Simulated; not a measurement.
# Yb2Ir4, PBE: a self-consistent calculation at fixed positions

Program: an electronic-structure code (development build), plane waves with its own PAW datasets. The cell is strained, with displaced atoms. It was generated, and needn't be a real material.

## Input

Lengths are in Å, energies in eV and positions fractional. Keys for the starting density, mixing and convergence are left out.

```yaml
crystal:
  lattice:
    - [-0.050665, 3.836277, 3.72954]
    - [3.70649, -0.033253, 3.712128]
    - [3.725839, 3.838214, -0.052602]
  atoms:
    - { symbol: Yb, position: [0.018996, 0.052816, 0.974782] }
    - { symbol: Yb, position: [0.266637, 0.249733, 0.248948] }
    - { symbol: Ir, position: [0.580246, 0.612335, 0.659865] }
    - { symbol: Ir, position: [0.129449, 0.565832, 0.625874] }
    - { symbol: Ir, position: [0.605083, 0.623408, 0.10001] }
    - { symbol: Ir, position: [0.561665, 0.135532, 0.663116] }
kpoints:
  mp_grid: { grid: [4, 4, 4], shift: [0.0, 0.0, 0.0] }
magnetization:
  spin_polarized: false
scf:
  occupations: { method: fermi_dirac }
  lower_state_search: "off"
hamiltonian:
  pseudopotentials: { kind: paw }
  xc: pbe
basis:
  ecutwfc: 420
```

## Result

- Free energy: -75333.0454 eV per cell, -12555.5076 eV per atom (its zero depends on the PAW datasets)
- Energy extrapolated to zero smearing: -75332.8791 eV per cell
- Valence electrons: 116
- k-points at the start of the run: 36
- Spin: not polarised

Electrons near each atom are the smooth valence density's integral over a sphere (radii in Å: Yb 1.40, Ir 1.40). The spheres may overlap, only waves up to 11 Å⁻¹ are summed, and the values aren't ionic charges.

| Atom | Electrons |
|---|---|
| Yb 1 | 22.34 |
| Yb 2 | 22.22 |
| Ir 3 | 16.19 |
| Ir 4 | 16.31 |
| Ir 5 | 16.18 |
| Ir 6 | 16.33 |

Long-wave Fourier components of the smooth valence density, as its integral over the cell times exp(-iG·r), in electrons:

| h k l | d, Å | Re | Im |
|---|---|---|---|
| 0 0 1 | 4.394 | 7.12 | 7.33 |
| 1 0 0 | 4.391 | -7.50 | -12.1 |
| 0 1 0 | 4.362 | -4.08 | -13.0 |
| 1 1 1 | 4.312 | 8.37 | -8.95 |
| 1 0 1 | 3.854 | -0.22 | 2.26 |
| 1 1 0 | 3.747 | -3.88 | -6.64 |
| 0 1 1 | 3.741 | 3.97 | -3.14 |
| 0 1 -1 | 2.699 | 27.9 | -1.65 |
| 1 -1 0 | 2.696 | 31.5 | 3.86 |
| 2 1 1 | 2.674 | 28.1 | -7.80 |
| 1 1 2 | 2.673 | 30.5 | -5.02 |
| 1 0 -1 | 2.672 | 26.8 | 4.02 |
| 1 2 1 | 2.623 | 24.7 | -4.21 |
| 1 -1 1 | 2.319 | 21.6 | -17.6 |

This state isn't known to be the ground state.
